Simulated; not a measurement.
# P2O7Cu2, PBE: a self-consistent calculation at fixed positions

Program: an electronic-structure code (development build), plane waves with its own PAW datasets. The cell is strained, with displaced atoms. It was generated, and needn't be a real material.

## Input

Lengths are in Å, energies in eV and positions fractional. Keys for the starting density, mixing and convergence are left out.

```yaml
crystal:
  lattice:
    - [3.461992, 4.088778, -0.181339]
    - [3.550317, -4.163056, 0.136064]
    - [1.54732, 0.153234, -4.31016]
  atoms:
    - { symbol: P, position: [0.183942, 0.192299, 0.095454] }
    - { symbol: P, position: [0.795779, 0.80176, 0.92173] }
    - { symbol: O, position: [0.001368, 0.971348, 0.002377] }
    - { symbol: O, position: [0.367276, 0.049428, 0.30416] }
    - { symbol: O, position: [0.98688, 0.672152, 0.713472] }
    - { symbol: O, position: [0.652815, 0.914679, 0.664598] }
    - { symbol: O, position: [0.024461, 0.357042, 0.23663] }
    - { symbol: O, position: [0.343937, 0.3609, 0.824744] }
    - { symbol: O, position: [0.643562, 0.6635, 0.215271] }
    - { symbol: Cu, position: [0.288835, 0.699915, 0.527191] }
    - { symbol: Cu, position: [0.690918, 0.308424, 0.52243] }
kpoints:
  mp_grid: { grid: [4, 4, 4], shift: [0.0, 0.0, 0.5] }
magnetization:
  spin_polarized: false
scf:
  occupations: { method: fermi_dirac }
  lower_state_search: "off"
hamiltonian:
  pseudopotentials: { kind: paw }
  xc: pbe
basis:
  ecutwfc: 420
```

## Result

- Free energy: -18728.3939 eV per cell, -1702.5813 eV per atom (its zero depends on the PAW datasets)
- Energy extrapolated to zero smearing: -18728.2990 eV per cell
- Valence electrons: 90
- k-points at the start of the run: 32
- Spin: not polarised

Electrons near each atom are the smooth valence density's integral over a sphere (radii in Å: P 1.39, O 0.95, Cu 1.40). The spheres may overlap, only waves up to 11 Å⁻¹ are summed, and the values aren't ionic charges.

| Atom | Electrons |
|---|---|
| P 1 | 9.99 |
| P 2 | 10.36 |
| O 3 | 6.13 |
| O 4 | 5.67 |
| O 5 | 6.10 |
| O 6 | 5.72 |
| O 7 | 5.99 |
| O 8 | 6.07 |
| O 9 | 6.07 |
| Cu 10 | 19.64 |
| Cu 11 | 18.55 |

Long-wave Fourier components of the smooth valence density, as its integral over the cell times exp(-iG·r), in electrons:

| h k l | d, Å | Re | Im |
|---|---|---|---|
| 0 1 0 | 5.260 | -6.23 | 3.50 |
| 1 0 0 | 5.026 | -5.01 | -0.72 |
| 0 0 1 | 4.290 | -24.0 | 3.73 |
| 1 -1 0 | 4.116 | -12.3 | -1.67 |
| 1 0 1 | 3.922 | 13.4 | -2.01 |
| 0 1 1 | 3.769 | 4.03 | -4.12 |
| 1 1 0 | 3.290 | 14.2 | 2.21 |
| 1 1 1 | 3.198 | -44.4 | 5.37 |
| 1 -1 1 | 3.093 | 34.7 | -0.12 |
| 0 1 -1 | 3.008 | 15.5 | -0.01 |
| 1 -1 -1 | 2.861 | 32.1 | 4.29 |
| 1 0 -1 | 2.853 | 14.7 | -0.81 |
| 0 2 0 | 2.630 | -19.7 | 4.79 |
| 1 -2 0 | 2.575 | 19.4 | -0.75 |

This state isn't known to be the ground state.
